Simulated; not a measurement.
# LiTl2F6Ga, a composed functional: a self-consistent calculation at fixed positions

Program: an electronic-structure code (development build), plane waves with its own PAW datasets. The cell is a known structure type with other elements put in, at an estimated volume. It was generated, and needn't be a real material.

## Input

Lengths are in Å, energies in eV and positions fractional. Keys for the starting density, mixing and convergence are left out.

```yaml
crystal:
  lattice:
    - [2.906402, 5.034033, 0.0]
    - [-2.906402, 5.034033, 0.0]
    - [0.0, 0.0, 4.730984]
  atoms:
    - { symbol: Li, position: [0.0, 0.0, 0.5] }
    - { symbol: Tl, position: [0.3333, 0.3333, 0.2699] }
    - { symbol: Tl, position: [0.6666, 0.6667, 0.7301] }
    - { symbol: F, position: [0.1388, 0.1392, 0.7618] }
    - { symbol: F, position: [0.722, 0.1388, 0.7618] }
    - { symbol: F, position: [0.1392, 0.722, 0.7618] }
    - { symbol: F, position: [0.278, 0.8608, 0.2382] }
    - { symbol: F, position: [0.8608, 0.8612, 0.2382] }
    - { symbol: F, position: [0.8612, 0.278, 0.2382] }
    - { symbol: Ga, position: [0.0, 0.0, 0.0] }
kpoints:
  mp_grid: { grid: [4, 4, 4], shift: [0.0, 0.0, 0.5] }
magnetization:
  spin_polarized: false
scf:
  occupations: { method: fermi_dirac, width: 0.1472 }
  lower_state_search: "off"
hamiltonian:
  pseudopotentials: { kind: paw }
  xc: { exchange: r2scan, correlation: pbesol }
total_charge: 2
basis:
  ecutwfc: 500
```

## Result

- Free energy: -31830.2916 eV per cell, -3183.0292 eV per atom (its zero depends on the PAW datasets)
- Energy extrapolated to zero smearing: -31830.1536 eV per cell
- Valence electrons: 82
- k-points at the start of the run: 20
- Spin: not polarised

Electrons near each atom are the smooth valence density's integral over a sphere (radii in Å: Li 1.40, Tl 1.40, F 0.96, Ga 1.40). The spheres may overlap, only waves up to 11 Å⁻¹ are summed, and the values aren't ionic charges.

| Atom | Electrons |
|---|---|
| Li 1 | 4.94 |
| Tl 2 | 10.70 |
| Tl 3 | 10.70 |
| F 4 | 6.74 |
| F 5 | 6.74 |
| F 6 | 6.74 |
| F 7 | 6.74 |
| F 8 | 6.74 |
| F 9 | 6.74 |
| Ga 10 | 14.66 |

Long-wave Fourier components of the smooth valence density, as its integral over the cell times exp(-iG·r), in electrons:

| h k l | d, Å | Re | Im |
|---|---|---|---|
| 0 1 0 | 5.034 | 17.8 | 0.00 |
| 1 0 0 | 5.034 | 17.8 | 0.00 |
| 1 1 0 | 5.034 | 17.8 | 0.00 |
| 0 0 1 | 4.731 | 8.86 | 0.00 |
| 0 1 1 | 3.447 | 2.52 | 0.00 |
| 0 1 -1 | 3.447 | 16.3 | 0.00 |
| 1 0 1 | 3.447 | 2.53 | 0.00 |
| 1 0 -1 | 3.447 | 16.3 | 0.00 |
| 1 1 1 | 3.447 | 16.3 | 0.00 |
| 1 1 -1 | 3.447 | 2.53 | 0.00 |
| 1 -1 0 | 2.906 | 16.0 | 0.06 |
| 1 2 0 | 2.906 | 16.0 | 0.06 |
| 2 1 0 | 2.906 | 16.0 | -0.04 |
| 0 2 0 | 2.517 | -8.47 | 0.00 |

This state isn't known to be the ground state.
